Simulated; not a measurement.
# Co2B6V2, PBE: a self-consistent calculation at fixed positions

Program: an electronic-structure code (development build), plane waves with its own PAW datasets. The cell is strained, with displaced atoms. It was generated, and needn't be a real material.

## Input

Lengths are in Å, energies in eV and positions fractional. Keys for the starting density, mixing and convergence are left out.

```yaml
crystal:
  lattice:
    - [3.10917, -0.025091, -0.036295]
    - [1.627012, -8.712424, -0.12258]
    - [0.035579, -0.035465, -2.95011]
  atoms:
    - { symbol: Co, position: [0.212447, 0.585882, 0.752847] }
    - { symbol: Co, position: [0.786802, 0.412281, 0.233802] }
    - { symbol: B, position: [0.654204, 0.691965, 0.744598] }
    - { symbol: B, position: [0.346458, 0.304791, 0.24425] }
    - { symbol: V, position: [0.932956, 0.14254, 0.748332] }
    - { symbol: V, position: [0.077765, 0.855183, 0.244725] }
    - { symbol: B, position: [0.326079, 0.349298, 0.756063] }
    - { symbol: B, position: [0.672882, 0.653823, 0.259135] }
    - { symbol: B, position: [0.530906, 0.953237, 0.740564] }
    - { symbol: B, position: [0.481563, 0.048698, 0.260551] }
kpoints:
  mp_grid: { grid: [6, 2, 6], shift: [0.5, 0.0, 0.0] }
magnetization:
  spin_polarized: false
scf:
  occupations: { method: fermi_dirac }
  lower_state_search: "off"
hamiltonian:
  pseudopotentials: { kind: paw }
  xc: pbe
basis:
  ecutwfc: 420
```

## Result

- Free energy: -17014.5918 eV per cell, -1701.4592 eV per atom (its zero depends on the PAW datasets)
- Energy extrapolated to zero smearing: -17014.5167 eV per cell
- Valence electrons: 78
- k-points at the start of the run: 36
- Spin: not polarised

Electrons near each atom are the smooth valence density's integral over a sphere (radii in Å: Co 1.39, B 1.15, V 1.40). The spheres may overlap, only waves up to 11 Å⁻¹ are summed, and the values aren't ionic charges.

| Atom | Electrons |
|---|---|
| Co 1 | 17.91 |
| Co 2 | 17.88 |
| B 3 | 4.18 |
| B 4 | 4.14 |
| V 5 | 12.64 |
| V 6 | 12.62 |
| B 7 | 3.79 |
| B 8 | 3.80 |
| B 9 | 3.43 |
| B 10 | 3.43 |

Long-wave Fourier components of the smooth valence density, as its integral over the cell times exp(-iG·r), in electrons:

| h k l | d, Å | Re | Im |
|---|---|---|---|
| 0 1 0 | 8.697 | -12.6 | -0.07 |
| 0 2 0 | 4.349 | 7.55 | 0.01 |
| 1 1 0 | 3.068 | 17.2 | -0.22 |
| 1 0 0 | 3.051 | 15.2 | -0.39 |
| 0 0 1 | 2.949 | 1.48 | 0.07 |
| 0 3 0 | 2.899 | -6.23 | -0.33 |
| 0 1 1 | 2.813 | -2.56 | -0.55 |
| 0 1 -1 | 2.773 | 0.01 | -0.39 |
| 1 2 0 | 2.758 | -12.1 | -0.20 |
| 1 -1 0 | 2.721 | -10.9 | 0.01 |
| 0 2 1 | 2.468 | 32.5 | 1.86 |
| 0 2 -1 | 2.414 | -31.1 | 0.77 |
| 1 3 0 | 2.336 | 10.1 | 0.64 |
| 1 -2 0 | 2.300 | 9.73 | 0.22 |

This state isn't known to be the ground state.
